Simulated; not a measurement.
# Ba2Hg, HSE06: a self-consistent calculation at fixed positions

Program: an electronic-structure code (development build), plane waves with its own PAW datasets. The cell is strained, with displaced atoms. It was generated, and needn't be a real material.

## Input

Lengths are in Å, energies in eV and positions fractional. Keys for the starting density, mixing and convergence are left out.

```yaml
crystal:
  lattice:
    - [0.05805, 4.235181, 0.086335]
    - [4.400421, 0.05805, 0.001655]
    - [2.226243, 1.990494, -7.830214]
  atoms:
    - { symbol: Ba, position: [0.36746, 0.377213, 0.259946] }
    - { symbol: Ba, position: [0.620566, 0.631392, 0.750409] }
    - { symbol: Hg, position: [0.995663, 1.5e-05, 0.008158] }
kpoints:
  mp_grid: { grid: [3, 3, 1], shift: [0, 0, 0] }
magnetization:
  spin_polarized: false
scf:
  occupations: { method: fermi_dirac, width: 0.0988 }
hamiltonian:
  pseudopotentials: { kind: paw }
  xc: hse06
basis:
  ecutwfc: 420
```

## Result

The hybrid ran on the mesh above. Its free energy and density were then corrected to a 4×4×3 mesh, by adding the change that a PBE run showed between the two meshes.

- Free energy: -25726.5447 eV per cell, -8575.5149 eV per atom (its zero depends on the PAW datasets)
- Valence electrons: 40
- k-points at the start of the run: 5
- Spin: not polarised

Electrons near each atom are the smooth valence density's integral over a sphere (radii in Å: Ba 1.40, Hg 1.40). The spheres may overlap, only waves up to 11 Å⁻¹ are summed, and the values aren't ionic charges.

| Atom | Electrons |
|---|---|
| Ba 1 | 7.32 |
| Ba 2 | 7.32 |
| Hg 3 | 18.57 |

Long-wave Fourier components of the smooth valence density, as its integral over the cell times exp(-iG·r), in electrons:

| h k l | d, Å | Re | Im |
|---|---|---|---|
| 0 0 1 | 7.869 | 18.1 | -0.94 |
| 0 1 1 | 4.237 | 8.10 | -0.35 |
| 0 1 0 | 4.237 | 8.07 | 0.20 |
| 1 0 0 | 4.128 | 8.10 | 0.14 |
| 1 0 1 | 4.046 | 8.18 | -0.40 |
| 0 0 2 | 3.935 | 5.03 | -0.89 |
| 0 1 2 | 3.371 | 19.5 | -1.95 |
| 0 1 -1 | 3.371 | 19.6 | 0.73 |
| 1 0 -1 | 3.360 | 19.5 | 1.48 |
| 1 0 2 | 3.231 | 18.9 | -1.16 |
| 1 1 1 | 3.091 | 20.0 | -0.47 |
| 1 -1 0 | 3.010 | 19.4 | 0.79 |
| 1 1 0 | 2.907 | 11.8 | 0.33 |
| 1 1 2 | 2.849 | 11.5 | -0.88 |

This state isn't known to be the ground state.
